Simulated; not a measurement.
# Ti2C2N6, PBE +U: a self-consistent calculation at fixed positions

Program: an electronic-structure code (development build), plane waves with its own PAW datasets. The cell is a known structure type with other elements put in, at an estimated volume. It was generated, and needn't be a real material.

## Input

Lengths are in Å, energies in eV and positions fractional. Keys for the starting density, mixing and convergence are left out.

```yaml
crystal:
  lattice:
    - [4.71567761, 0.0, 0.0]
    - [-2.35783931, 4.08389673, 0.0]
    - [-2.35783931, 1.36129587, 5.09100791]
  atoms:
    - { symbol: Ti, position: [0.0, 0.0, 0.0] }
    - { symbol: Ti, position: [0.5, 0.5, 0.5] }
    - { symbol: C, position: [0.25, 0.75, 0.75] }
    - { symbol: C, position: [0.75, 0.25, 0.25] }
    - { symbol: "N", position: [0.52748, 0.75, 0.75] }
    - { symbol: "N", position: [0.25, 0.02748, 0.75] }
    - { symbol: "N", position: [0.97252, 0.47252, 0.75] }
    - { symbol: "N", position: [0.47252, 0.25, 0.25] }
    - { symbol: "N", position: [0.75, 0.97252, 0.25] }
    - { symbol: "N", position: [0.02748, 0.52748, 0.25] }
kpoints:
  mp_grid: { grid: [5, 5, 4], shift: [0.0, 0.0, 0.5] }
magnetization:
  spin_polarized: true
scf:
  occupations: { method: fermi_dirac }
hamiltonian:
  pseudopotentials: { kind: paw }
  xc: pbe
  hubbard:
    projectors: all-electron-ortho-atomic
    sites:
      - { species: Ti, l: d, u_eff: 6.91 }
      - { species: "N", l: p, u_eff: 0.0 }
    v: [{ species: [Ti, "N"], l: [d, p], v: 0.5, r_cut: 2.566 }]
basis:
  ecutwfc: 420
```

## Result

- Free energy: -7796.9083 eV per cell, -779.6908 eV per atom (its zero depends on the PAW datasets)
- Energy extrapolated to zero smearing: -7796.8340 eV per cell
- Valence electrons: 62
- k-points at the start of the run: 30
- Spin: collinear, with every site's spin moment under 0.01 μB

Electrons near each atom are the smooth valence density's integral over a sphere (radii in Å: Ti 1.40, C 1.06, N 1.02). The spheres may overlap, only waves up to 11 Å⁻¹ are summed, and the values aren't ionic charges.

| Atom | Electrons |
|---|---|
| Ti 1 | 10.94 |
| Ti 2 | 10.94 |
| C 3 | 5.63 |
| C 4 | 5.63 |
| N 5 | 5.25 |
| N 6 | 5.25 |
| N 7 | 5.25 |
| N 8 | 5.25 |
| N 9 | 5.25 |
| N 10 | 5.25 |

Long-wave Fourier components of the smooth valence density, as its integral over the cell times exp(-iG·r), in electrons:

| h k l | d, Å | Re | Im |
|---|---|---|---|
| 0 1 1 | 3.601 | 5.98 | 0.00 |
| 1 -1 0 | 3.601 | 5.98 | 0.00 |
| 1 0 -1 | 3.601 | 5.98 | 0.00 |
| 0 1 -1 | 2.789 | 21.3 | 0.00 |
| 1 -1 -2 | 2.789 | 21.3 | 0.00 |
| 1 0 1 | 2.789 | 21.3 | 0.00 |
| 0 0 2 | 2.546 | -8.99 | 0.00 |
| 1 -2 -1 | 2.358 | 7.66 | 0.00 |
| 1 1 0 | 2.358 | 7.66 | 0.00 |
| 2 -1 -1 | 2.358 | 7.66 | 0.00 |
| 1 -2 -2 | 2.139 | -11.0 | 0.00 |
| 1 1 1 | 2.139 | 11.0 | 0.00 |
| 1 1 -1 | 2.139 | -11.0 | 0.00 |
| 1 -2 0 | 2.139 | 11.0 | 0.00 |

This state isn't known to be the ground state.
